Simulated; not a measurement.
# O4Zr2, BLYP: a self-consistent calculation at fixed positions

Program: an electronic-structure code (development build), plane waves with its own PAW datasets. The cell is strained, with displaced atoms. It was generated, and needn't be a real material.

## Input

Lengths are in Å, energies in eV and positions fractional. Keys for the starting density, mixing and convergence are left out.

```yaml
crystal:
  lattice:
    - [3.55120067, 0.0243024, -0.03118962]
    - [0.0243024, 3.47840037, 0.00873248]
    - [-0.04499879, 0.01259878, 5.05314971]
  atoms:
    - { symbol: O, position: [0.00030372, 0.48675495, 0.05411444] }
    - { symbol: O, position: [0.00174171, 0.50412267, 0.55207087] }
    - { symbol: O, position: [0.50196237, 0.00241468, 0.4509789] }
    - { symbol: O, position: [0.50205285, 0.0027586, 0.9564229] }
    - { symbol: Zr, position: [0.99277231, 0.00080787, 0.00198525] }
    - { symbol: Zr, position: [0.50635698, 0.49878828, 0.49701846] }
kpoints:
  mp_grid: { grid: [5, 5, 4], shift: [0.0, 0.0, 0.0] }
magnetization:
  spin_polarized: false
scf:
  occupations: { method: fermi_dirac, width: 0.0575 }
  lower_state_search: "off"
hamiltonian:
  pseudopotentials: { kind: paw }
  xc: blyp
basis:
  ecutwfc: 420
```

## Result

- Free energy: -10668.5325 eV per cell, -1778.0887 eV per atom (its zero depends on the PAW datasets)
- Energy extrapolated to zero smearing: -10668.5325 eV per cell
- Valence electrons: 48
- k-points at the start of the run: 51
- Spin: not polarised

Electrons near each atom are the smooth valence density's integral over a sphere (radii in Å: O 0.95, Zr 1.40). The spheres may overlap, only waves up to 11 Å⁻¹ are summed, and the values aren't ionic charges.

| Atom | Electrons |
|---|---|
| O 1 | 6.15 |
| O 2 | 6.07 |
| O 3 | 6.15 |
| O 4 | 6.09 |
| Zr 5 | 12.45 |
| Zr 6 | 12.41 |

Long-wave Fourier components of the smooth valence density, as its integral over the cell times exp(-iG·r), in electrons:

| h k l | d, Å | Re | Im |
|---|---|---|---|
| 0 0 1 | 5.053 | 0.04 | -0.52 |
| 1 0 0 | 3.550 | 0.00 | 0.66 |
| 0 1 0 | 3.478 | 0.03 | -0.54 |
| 1 0 -1 | 2.929 | 11.6 | -0.06 |
| 1 0 1 | 2.881 | 11.4 | 0.20 |
| 0 1 1 | 2.872 | 11.3 | -0.51 |
| 0 1 -1 | 2.858 | 11.6 | -0.39 |
| 0 0 2 | 2.526 | 23.2 | -0.50 |
| 1 1 0 | 2.502 | -6.68 | 0.09 |
| 1 -1 0 | 2.467 | -6.67 | 0.26 |
| 1 1 -1 | 2.250 | 0.13 | -0.14 |
| 1 1 1 | 2.234 | -0.15 | -0.05 |
| 1 -1 -1 | 2.231 | -0.13 | 0.68 |
| 1 -1 1 | 2.203 | 0.11 | 0.76 |

This state isn't known to be the ground state.
